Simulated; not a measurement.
# Mg2Br2O8, r2SCAN: a self-consistent calculation at fixed positions

Program: an electronic-structure code (development build), plane waves with its own PAW datasets. The cell is a known structure type with other elements put in, at an estimated volume. It was generated, and needn't be a real material.

## Input

Lengths are in Å, energies in eV and positions fractional. Keys for the starting density, mixing and convergence are left out.

```yaml
crystal:
  lattice:
    - [5.070018, 0.0, 0.0]
    - [0.0, 6.135628, 0.0]
    - [-0.077335, 0.0, 5.338288]
  atoms:
    - { symbol: Mg, position: [0.5, 0.6742, 0.25] }
    - { symbol: Mg, position: [0.5, 0.3258, 0.75] }
    - { symbol: Br, position: [0.0, 0.1819, 0.25] }
    - { symbol: Br, position: [0.0, 0.8181, 0.75] }
    - { symbol: O, position: [0.216, 0.107, 0.937] }
    - { symbol: O, position: [0.784, 0.107, 0.563] }
    - { symbol: O, position: [0.784, 0.893, 0.063] }
    - { symbol: O, position: [0.216, 0.893, 0.437] }
    - { symbol: O, position: [0.256, 0.3766, 0.397] }
    - { symbol: O, position: [0.744, 0.3766, 0.103] }
    - { symbol: O, position: [0.744, 0.6234, 0.603] }
    - { symbol: O, position: [0.256, 0.6234, 0.897] }
kpoints:
  mp_grid: { grid: [4, 3, 4], shift: [0.0, 0.5, 0.0] }
magnetization:
  spin_polarized: false
scf:
  occupations: { method: cold, width: 0.2013 }
  lower_state_search: "off"
hamiltonian:
  pseudopotentials: { kind: paw }
  xc: r2scan
basis:
  ecutwfc: 500
```

## Result

- Free energy: -13968.8879 eV per cell, -1164.0740 eV per atom (its zero depends on the PAW datasets)
- Energy extrapolated to zero smearing: -13968.9081 eV per cell
- Valence electrons: 82
- k-points at the start of the run: 20
- Spin: not polarised

Electrons near each atom are the smooth valence density's integral over a sphere (radii in Å: Mg 1.40, Br 1.40, O 0.95). The spheres may overlap, only waves up to 11 Å⁻¹ are summed, and the values aren't ionic charges.

| Atom | Electrons |
|---|---|
| Mg 1 | 8.83 |
| Mg 2 | 8.83 |
| Br 3 | 6.23 |
| Br 4 | 6.23 |
| O 5 | 5.47 |
| O 6 | 5.47 |
| O 7 | 5.47 |
| O 8 | 5.47 |
| O 9 | 5.54 |
| O 10 | 5.54 |
| O 11 | 5.54 |
| O 12 | 5.54 |

Long-wave Fourier components of the smooth valence density, as its integral over the cell times exp(-iG·r), in electrons:

| h k l | d, Å | Re | Im |
|---|---|---|---|
| 0 1 0 | 6.136 | -2.19 | 0.00 |
| 1 0 0 | 5.069 | -3.60 | 0.00 |
| 0 1 1 | 4.027 | 3.40 | 0.00 |
| 0 1 -1 | 4.027 | -3.40 | 0.00 |
| 1 1 0 | 3.908 | 13.8 | 0.00 |
| 1 -1 0 | 3.908 | 13.8 | 0.00 |
| 1 1 -1 | 3.170 | 16.2 | 0.00 |
| 1 -1 -1 | 3.170 | -16.2 | 0.00 |
| 1 1 1 | 3.137 | -16.0 | 0.00 |
| 1 -1 1 | 3.137 | 16.0 | 0.00 |
| 0 2 0 | 3.068 | -7.19 | 0.00 |
| 0 0 2 | 2.669 | -1.37 | 0.00 |
| 0 2 1 | 2.660 | 2.02 | 0.00 |
| 0 2 -1 | 2.660 | -2.02 | 0.00 |

This state isn't known to be the ground state.
